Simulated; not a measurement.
# NaScO2, a composed functional +U: a self-consistent calculation at fixed positions

Program: an electronic-structure code (development build), plane waves with its own PAW datasets. The cell matches entry 1537430 of the Crystallography Open Database, at 1.038 times its volume per atom.

## Input

Lengths are in Å, energies in eV and positions fractional. Keys for the starting density, mixing and convergence are left out.

```yaml
crystal:
  lattice:
    - [3.205789, 0.0, 0.0]
    - [-1.602894, 2.776298, 0.0]
    - [0.0, -1.850862, 5.491488]
  atoms:
    - { symbol: Na, position: [0.5, 0.0, 0.5] }
    - { symbol: Sc, position: [0.0, 0.0, 0.0] }
    - { symbol: O, position: [0.262, 0.524, 0.786] }
    - { symbol: O, position: [0.738, 0.476, 0.214] }
kpoints:
  mp_grid: { grid: [7, 7, 4], shift: [0.0, 0.0, 0.0] }
magnetization:
  spin_polarized: false
scf:
  occupations: { method: fermi_dirac }
  lower_state_search: "off"
hamiltonian:
  pseudopotentials: { kind: paw }
  xc: { exchange: { rpw86: 0.18, b88: 0.82 }, correlation: lda }
  hubbard:
    projectors: all-electron-ortho-atomic
    sites: [{ species: Sc, l: d, u_eff: 1.74 }]
basis:
  ecutwfc: 420
```

## Result

- Free energy: -4827.4108 eV per cell, -1206.8527 eV per atom (its zero depends on the PAW datasets)
- Energy extrapolated to zero smearing: -4827.4108 eV per cell
- Valence electrons: 32
- k-points at the start of the run: 60
- Spin: not polarised

Electrons near each atom are the smooth valence density's integral over a sphere (radii in Å: Na 1.40, Sc 1.40, O 0.95). The spheres may overlap, only waves up to 11 Å⁻¹ are summed, and the values aren't ionic charges.

| Atom | Electrons |
|---|---|
| Na 1 | 8.44 |
| Sc 2 | 9.78 |
| O 3 | 5.74 |
| O 4 | 5.74 |

Eigenvalues of the Hubbard occupation matrices (for one spin):

- Sc 2 3d: 0.10 0.10 0.10 0.21 0.21

Long-wave Fourier components of the smooth valence density, as its integral over the cell times exp(-iG·r), in electrons:

| h k l | d, Å | Re | Im |
|---|---|---|---|
| 0 0 1 | 5.492 | 3.43 | 0.00 |
| 0 0 2 | 2.746 | 4.49 | 0.00 |
| 0 1 -1 | 2.738 | -1.29 | 0.00 |
| 1 0 0 | 2.738 | -1.29 | 0.00 |
| 1 -1 0 | 2.738 | -1.29 | 0.00 |
| 0 1 0 | 2.631 | 3.63 | 0.00 |
| 1 0 -1 | 2.631 | 3.63 | 0.00 |
| 1 -1 1 | 2.631 | 3.63 | 0.00 |
| 0 1 -2 | 2.302 | 17.8 | 0.00 |
| 1 0 1 | 2.302 | 17.8 | 0.00 |
| 1 -1 -1 | 2.302 | 17.8 | 0.00 |
| 0 1 1 | 2.123 | -3.61 | 0.00 |
| 1 0 -2 | 2.123 | -3.61 | 0.00 |
| 1 -1 2 | 2.123 | -3.61 | 0.00 |

This state isn't known to be the ground state.
